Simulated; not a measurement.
# V4H8, PBE: a self-consistent calculation at fixed positions

Program: an electronic-structure code (development build), plane waves with its own PAW datasets. The cell is a slab in vacuum. It was generated, and needn't be a real material.

## Input

Lengths are in Å, energies in eV and positions fractional. Keys for the starting density, mixing and convergence are left out.

```yaml
crystal:
  lattice:
    - [3.141653, 0.0, 0.0]
    - [1.52426, -2.60378, 0.0]
    - [0.0, 0.0, 17.667148]
  atoms:
    - { symbol: V, position: [0.169101, 0.189154, 0.063108] }
    - { symbol: V, position: [0.492895, 0.492403, 0.223006] }
    - { symbol: V, position: [0.939099, 0.855892, 0.361202] }
    - { symbol: V, position: [0.227721, 0.128548, 0.492986] }
    - { symbol: H, position: [0.568116, 0.432315, 0.117497] }
    - { symbol: H, position: [0.921183, 0.844838, 0.241594] }
    - { symbol: H, position: [0.31712, 0.085408, 0.390627] }
    - { symbol: H, position: [0.584961, 0.496036, 0.533525] }
    - { symbol: H, position: [0.850608, 0.851913, 0.042502] }
    - { symbol: H, position: [0.128166, 0.221113, 0.176137] }
    - { symbol: H, position: [0.544149, 0.461953, 0.315886] }
    - { symbol: H, position: [0.967491, 0.793294, 0.463651] }
kpoints:
  mp_grid: { grid: [7, 7, 1], shift: [0.5, 0.0, 0.0] }
magnetization:
  spin_polarized: false
scf:
  occupations: { method: fermi_dirac }
  lower_state_search: "off"
hamiltonian:
  pseudopotentials: { kind: paw }
  xc: pbe
basis:
  ecutwfc: 420
```

## Result

- Free energy: -11775.9139 eV per cell, -981.3262 eV per atom (its zero depends on the PAW datasets)
- Energy extrapolated to zero smearing: -11775.7880 eV per cell
- Valence electrons: 60
- k-points at the start of the run: 25
- Spin: not polarised

Electrons near each atom are the smooth valence density's integral over a sphere (radii in Å: V 1.40, H 0.66). The spheres may overlap, only waves up to 11 Å⁻¹ are summed, and the values aren't ionic charges.

| Atom | Electrons |
|---|---|
| V 1 | 12.11 |
| V 2 | 12.56 |
| V 3 | 12.44 |
| V 4 | 12.33 |
| H 5 | 0.68 |
| H 6 | 0.78 |
| H 7 | 0.76 |
| H 8 | 0.69 |
| H 9 | 0.74 |
| H 10 | 0.68 |
| H 11 | 0.78 |
| H 12 | 0.77 |

Long-wave Fourier components of the smooth valence density, as its integral over the cell times exp(-iG·r), in electrons:

| h k l | d, Å | Re | Im |
|---|---|---|---|
| 0 0 1 | 17.667 | -7.97 | -32.2 |
| 0 0 2 | 8.834 | 7.75 | -0.26 |
| 0 0 3 | 5.889 | -3.82 | -8.69 |
| 0 0 4 | 4.417 | 8.74 | -5.89 |
| 0 0 5 | 3.533 | -3.03 | -8.12 |
| 0 0 6 | 2.945 | 1.93 | -18.2 |
| 1 0 0 | 2.711 | 4.26 | -11.0 |
| 1 0 1 | 2.680 | -4.15 | 0.38 |
| 1 0 -1 | 2.680 | -1.84 | -0.38 |
| 1 1 0 | 2.669 | 1.28 | -3.01 |
| 1 1 1 | 2.639 | 3.86 | -10.8 |
| 1 1 -1 | 2.639 | -4.14 | 3.65 |
| 0 1 0 | 2.604 | 4.73 | -6.29 |
| 1 0 2 | 2.592 | 3.17 | -4.71 |

This state isn't known to be the ground state.
